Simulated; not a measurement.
# Rb2I6Pt, a composed functional: a self-consistent calculation at fixed positions

Program: an electronic-structure code (development build), plane waves with its own PAW datasets. The cell matches entry 7222602 of the Crystallography Open Database, at 1.047 times its volume per atom.

## Input

Lengths are in Å, energies in eV and positions fractional. Keys for the starting density, mixing and convergence are left out.

```yaml
crystal:
  lattice:
    - [0.0, 5.695525, 5.695525]
    - [5.695525, 0.0, 5.695525]
    - [5.695525, 5.695525, 0.0]
  atoms:
    - { symbol: Rb, position: [0.25, 0.25, 0.25] }
    - { symbol: Rb, position: [0.75, 0.75, 0.75] }
    - { symbol: I, position: [0.2392, 0.2392, 0.7608] }
    - { symbol: I, position: [0.7608, 0.7608, 0.2392] }
    - { symbol: I, position: [0.7608, 0.2392, 0.2392] }
    - { symbol: I, position: [0.2392, 0.7608, 0.7608] }
    - { symbol: I, position: [0.2392, 0.7608, 0.2392] }
    - { symbol: I, position: [0.7608, 0.2392, 0.7608] }
    - { symbol: Pt, position: [0.0, 0.0, 0.0] }
kpoints:
  mp_grid: { grid: [3, 3, 3], shift: [0.0, 0.0, 0.0] }
magnetization:
  spin_polarized: false
scf:
  occupations: { method: fermi_dirac }
  lower_state_search: "off"
hamiltonian:
  pseudopotentials: { kind: paw }
  xc:
    exchange: { pbe: { weight: 1.0, kappa: 0.68, mu: 0.1867 } }
    correlation: lyp
basis:
  ecutwfc: 420
```

## Result

- Free energy: -63809.3821 eV per cell, -7089.9313 eV per atom (its zero depends on the PAW datasets)
- Energy extrapolated to zero smearing: -63809.3695 eV per cell
- Valence electrons: 138
- k-points at the start of the run: 4
- Spin: not polarised

Electrons near each atom are the smooth valence density's integral over a sphere (radii in Å: Rb 1.40, I 1.40, Pt 1.40). The spheres may overlap, only waves up to 11 Å⁻¹ are summed, and the values aren't ionic charges.

| Atom | Electrons |
|---|---|
| Rb 1 | 7.42 |
| Rb 2 | 7.42 |
| I 3 | 15.07 |
| I 4 | 15.07 |
| I 5 | 15.07 |
| I 6 | 15.07 |
| I 7 | 15.07 |
| I 8 | 15.07 |
| Pt 9 | 16.90 |

Long-wave Fourier components of the smooth valence density, as its integral over the cell times exp(-iG·r), in electrons:

| h k l | d, Å | Re | Im |
|---|---|---|---|
| 0 0 1 | 6.577 | 22.1 | 0.00 |
| 0 1 0 | 6.577 | 22.1 | 0.00 |
| 1 0 0 | 6.577 | 22.1 | 0.00 |
| 1 1 1 | 6.577 | 22.1 | 0.00 |
| 0 1 1 | 5.696 | 30.6 | 0.00 |
| 1 0 1 | 5.696 | 30.6 | 0.00 |
| 1 1 0 | 5.696 | 30.6 | 0.00 |
| 0 1 -1 | 4.027 | -0.24 | 0.00 |
| 1 0 -1 | 4.027 | -0.24 | 0.00 |
| 1 1 2 | 4.027 | -0.24 | 0.00 |
| 1 2 1 | 4.027 | -0.24 | 0.00 |
| 1 -1 0 | 4.027 | -0.24 | 0.00 |
| 2 1 1 | 4.027 | -0.24 | 0.00 |
| 0 1 2 | 3.434 | 10.6 | 0.00 |

This state isn't known to be the ground state.
